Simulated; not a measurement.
# ReAl2O6Br, PBE: a self-consistent calculation at fixed positions

Program: an electronic-structure code (development build), plane waves with its own PAW datasets. The cell is a known structure type with other elements put in, at an estimated volume. It was generated, and needn't be a real material.

## Input

Lengths are in Å, energies in eV and positions fractional. Keys for the starting density, mixing and convergence are left out.

```yaml
crystal:
  lattice:
    - [5.159713, 0.0, 0.0]
    - [-2.579857, 4.468446, 0.0]
    - [0.0, 0.0, 7.240441]
  atoms:
    - { symbol: Re, position: [0.0, 0.0, 0.0] }
    - { symbol: Al, position: [0.3333, 0.6667, 0.0] }
    - { symbol: Al, position: [0.6667, 0.3333, 0.0] }
    - { symbol: O, position: [0.0, 0.63615, 0.1334] }
    - { symbol: O, position: [0.36385, 0.36385, 0.1334] }
    - { symbol: O, position: [0.63615, 0.0, 0.1334] }
    - { symbol: O, position: [0.36385, 0.0, 0.8666] }
    - { symbol: O, position: [0.63615, 0.63615, 0.8666] }
    - { symbol: O, position: [0.0, 0.36385, 0.8666] }
    - { symbol: Br, position: [0.0, 0.0, 0.5] }
kpoints:
  mp_grid: { grid: [4, 4, 3], shift: [0.0, 0.0, 0.5] }
magnetization:
  spin_polarized: false
scf:
  occupations: { method: gaussian, width: 0.1626 }
  lower_state_search: "off"
hamiltonian:
  pseudopotentials: { kind: paw }
  xc: pbe
basis:
  ecutwfc: 420
```

## Result

- Free energy: -18131.6716 eV per cell, -1813.1672 eV per atom (its zero depends on the PAW datasets)
- Energy extrapolated to zero smearing: -18131.6143 eV per cell
- Valence electrons: 64
- k-points at the start of the run: 17
- Spin: not polarised

Electrons near each atom are the smooth valence density's integral over a sphere (radii in Å: Re 1.40, Al 1.40, O 0.95, Br 1.40). The spheres may overlap, only waves up to 11 Å⁻¹ are summed, and the values aren't ionic charges.

| Atom | Electrons |
|---|---|
| Re 1 | 13.45 |
| Al 2 | 3.83 |
| Al 3 | 3.83 |
| O 4 | 5.68 |
| O 5 | 5.68 |
| O 6 | 5.68 |
| O 7 | 5.68 |
| O 8 | 5.68 |
| O 9 | 5.68 |
| Br 10 | 5.75 |

Long-wave Fourier components of the smooth valence density, as its integral over the cell times exp(-iG·r), in electrons:

| h k l | d, Å | Re | Im |
|---|---|---|---|
| 0 0 1 | 7.240 | 34.2 | 0.00 |
| 0 1 0 | 4.468 | 10.8 | 0.00 |
| 1 0 0 | 4.468 | 10.8 | 0.00 |
| 1 -1 0 | 4.468 | 10.8 | 0.00 |
| 0 1 1 | 3.803 | 2.79 | 0.00 |
| 0 1 -1 | 3.803 | 2.79 | 0.00 |
| 1 0 1 | 3.803 | 2.79 | 0.00 |
| 1 0 -1 | 3.803 | 2.79 | 0.00 |
| 1 -1 1 | 3.803 | 2.79 | 0.00 |
| 1 -1 -1 | 3.803 | 2.79 | 0.00 |
| 0 0 2 | 3.620 | 11.8 | 0.00 |
| 0 1 2 | 2.813 | 9.83 | 0.00 |
| 0 1 -2 | 2.813 | 9.83 | 0.00 |
| 1 0 2 | 2.813 | 9.83 | 0.00 |

This state isn't known to be the ground state.
